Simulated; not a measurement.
# RuScBa2O6, LDA +U: a self-consistent calculation at fixed positions

Program: an electronic-structure code (development build), plane waves with its own PAW datasets. The cell is a known structure type with other elements put in, at an estimated volume. It was generated, and needn't be a real material.

## Input

Lengths are in Å, energies in eV and positions fractional. Keys for the starting density, mixing and convergence are left out.

```yaml
crystal:
  lattice:
    - [0.0, 4.07580709, 4.07580709]
    - [4.07580709, 0.0, 4.07580709]
    - [4.07580709, 4.07580709, 0.0]
  atoms:
    - { symbol: Ru, position: [0.0, 0.0, 0.0], spin: 3.0 }
    - { symbol: Sc, position: [0.5, 0.5, 0.5] }
    - { symbol: Ba, position: [0.25, 0.25, 0.25] }
    - { symbol: Ba, position: [0.75, 0.75, 0.75] }
    - { symbol: O, position: [0.76007119, 0.23992881, 0.23992881] }
    - { symbol: O, position: [0.23992881, 0.76007119, 0.76007119] }
    - { symbol: O, position: [0.23992881, 0.76007119, 0.23992881] }
    - { symbol: O, position: [0.76007119, 0.23992881, 0.76007119] }
    - { symbol: O, position: [0.23992881, 0.23992881, 0.76007119] }
    - { symbol: O, position: [0.76007119, 0.76007119, 0.23992881] }
kpoints:
  mp_grid: { grid: [4, 4, 4], shift: [0.0, 0.0, 0.0] }
magnetization:
  spin_polarized: true
scf:
  occupations: { method: fermi_dirac, width: 0.0312 }
hamiltonian:
  pseudopotentials: { kind: paw }
  xc: lda
  hubbard:
    projectors: all-electron-ortho-atomic
    sites: [{ species: Ru, l: d, u_eff: 3.31 }]
basis:
  ecutwfc: 420
```

## Result

- Free energy: -22745.8872 eV per cell, -2274.5887 eV per atom (its zero depends on the PAW datasets)
- Energy extrapolated to zero smearing: -22745.8872 eV per cell
- Valence electrons: 83
- k-points at the start of the run: 8
- Spin: collinear
- Total spin moment of the cell: about 3.0 μB

Electrons near each atom are the smooth valence density's integral over a sphere (radii in Å: Ru 1.40, Sc 1.40, Ba 1.40, O 0.95). The spheres may overlap, only waves up to 11 Å⁻¹ are summed, and the values aren't ionic charges. The spin moments are the program's own, from other spheres that don't overlap.

| Atom | Electrons | Spin moment, μB |
|---|---|---|
| Ru 1 | 15.88 | 1.47 |
| Sc 2 | 10.03 | 0.01 |
| Ba 3 | 7.39 | 0.01 |
| Ba 4 | 7.39 | 0.01 |
| O 5 | 5.66 | 0.13 |
| O 6 | 5.66 | 0.13 |
| O 7 | 5.66 | 0.13 |
| O 8 | 5.66 | 0.13 |
| O 9 | 5.66 | 0.13 |
| O 10 | 5.66 | 0.13 |

Eigenvalues of the Hubbard occupation matrices (spin up; spin down):

- Ru 1 4d: 0.50 0.50 0.99 0.99 0.99; 0.41 0.41 0.41 0.45 0.45

Long-wave Fourier components of the smooth valence density, as its integral over the cell times exp(-iG·r), in electrons:

| h k l | d, Å | Re | Im |
|---|---|---|---|
| 0 0 1 | 4.706 | 6.18 | 0.00 |
| 0 1 0 | 4.706 | 6.18 | 0.00 |
| 1 0 0 | 4.706 | 6.18 | 0.00 |
| 1 1 1 | 4.706 | 6.18 | 0.00 |
| 0 1 1 | 4.076 | 19.1 | 0.00 |
| 1 0 1 | 4.076 | 19.1 | 0.00 |
| 1 1 0 | 4.076 | 19.1 | 0.00 |
| 0 1 -1 | 2.882 | 12.8 | 0.00 |
| 1 0 -1 | 2.882 | 12.8 | 0.00 |
| 1 1 2 | 2.882 | 12.8 | 0.00 |
| 1 2 1 | 2.882 | 12.8 | 0.00 |
| 1 -1 0 | 2.882 | 12.8 | 0.00 |
| 2 1 1 | 2.882 | 12.8 | 0.00 |
| 0 1 2 | 2.458 | 1.96 | 0.00 |

This state isn't known to be the ground state.
